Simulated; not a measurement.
# B4Fe3BrHo2, r2SCAN: a self-consistent calculation at fixed positions

Program: an electronic-structure code (development build), plane waves with its own PAW datasets. The cell is a crystal's, with a point defect. It was generated, and needn't be a real material.

## Input

Lengths are in Å, energies in eV and positions fractional. Keys for the starting density, mixing and convergence are left out.

```yaml
crystal:
  lattice:
    - [-1.805281, 1.6953, 4.876094]
    - [3.63106, 0.026705, -0.002323]
    - [0.05341, 7.063959, -0.085827]
  atoms:
    - { symbol: B, position: [0.74623, 0.360194, 0.312473] }
    - { symbol: B, position: [0.750718, 0.365017, 0.820479] }
    - { symbol: B, position: [0.242199, 0.623249, 0.185299] }
    - { symbol: B, position: [0.263872, 0.622155, 0.690714] }
    - { symbol: Fe, position: [0.503594, 0.238111, 0.634882] }
    - { symbol: Fe, position: [0.486615, 0.225207, 0.124905] }
    - { symbol: Fe, position: [0.508435, 0.753534, 0.866604] }
    - { symbol: Br, position: [0.504814, 0.742082, 0.383256] }
    - { symbol: Ho, position: [0.005334, 0.001839, 0.999699] }
    - { symbol: Ho, position: [0.003114, 0.005349, 0.501356] }
kpoints:
  mp_grid: { grid: [4, 5, 3], shift: [0.5, 0.5, 0.5] }
magnetization:
  spin_polarized: false
scf:
  occupations: { method: fermi_dirac }
  lower_state_search: standard
hamiltonian:
  pseudopotentials: { kind: paw }
  xc: r2scan
basis:
  ecutwfc: 500
```

## Result

- Free energy: -39528.2939 eV per cell, -3952.8294 eV per atom (its zero depends on the PAW datasets)
- Energy extrapolated to zero smearing: -39527.8610 eV per cell
- Valence electrons: 109
- k-points at the start of the run: 30
- Spin: not polarised

Electrons near each atom are the smooth valence density's integral over a sphere (radii in Å: B 1.15, Fe 1.40, Br 1.40, Ho 1.40). The spheres may overlap, only waves up to 11 Å⁻¹ are summed, and the values aren't ionic charges.

| Atom | Electrons |
|---|---|
| B 1 | 2.82 |
| B 2 | 2.79 |
| B 3 | 2.76 |
| B 4 | 2.90 |
| Fe 5 | 16.35 |
| Fe 6 | 16.24 |
| Fe 7 | 16.30 |
| Br 8 | 6.69 |
| Ho 9 | 19.00 |
| Ho 10 | 19.04 |

Long-wave Fourier components of the smooth valence density, as its integral over the cell times exp(-iG·r), in electrons:

| h k l | d, Å | Re | Im |
|---|---|---|---|
| 0 0 1 | 6.694 | 6.63 | 8.11 |
| 1 0 0 | 4.895 | -12.2 | -0.88 |
| 1 0 1 | 4.737 | -7.76 | -8.72 |
| 1 0 -1 | 3.460 | -4.85 | 6.75 |
| 1 -1 0 | 3.405 | 23.2 | -8.84 |
| 0 1 0 | 3.403 | 27.8 | -9.76 |
| 0 0 2 | 3.347 | 22.2 | -9.14 |
| 1 0 2 | 3.296 | 25.3 | 8.14 |
| 0 1 1 | 3.199 | -5.44 | 5.34 |
| 1 -1 1 | 3.162 | -6.49 | 4.75 |
| 1 -1 -1 | 2.922 | 6.49 | 4.48 |
| 0 1 -1 | 2.892 | 7.04 | 5.76 |
| 2 0 1 | 2.580 | 7.66 | 7.48 |
| 0 1 2 | 2.550 | -4.81 | -2.50 |

This state isn't known to be the ground state.
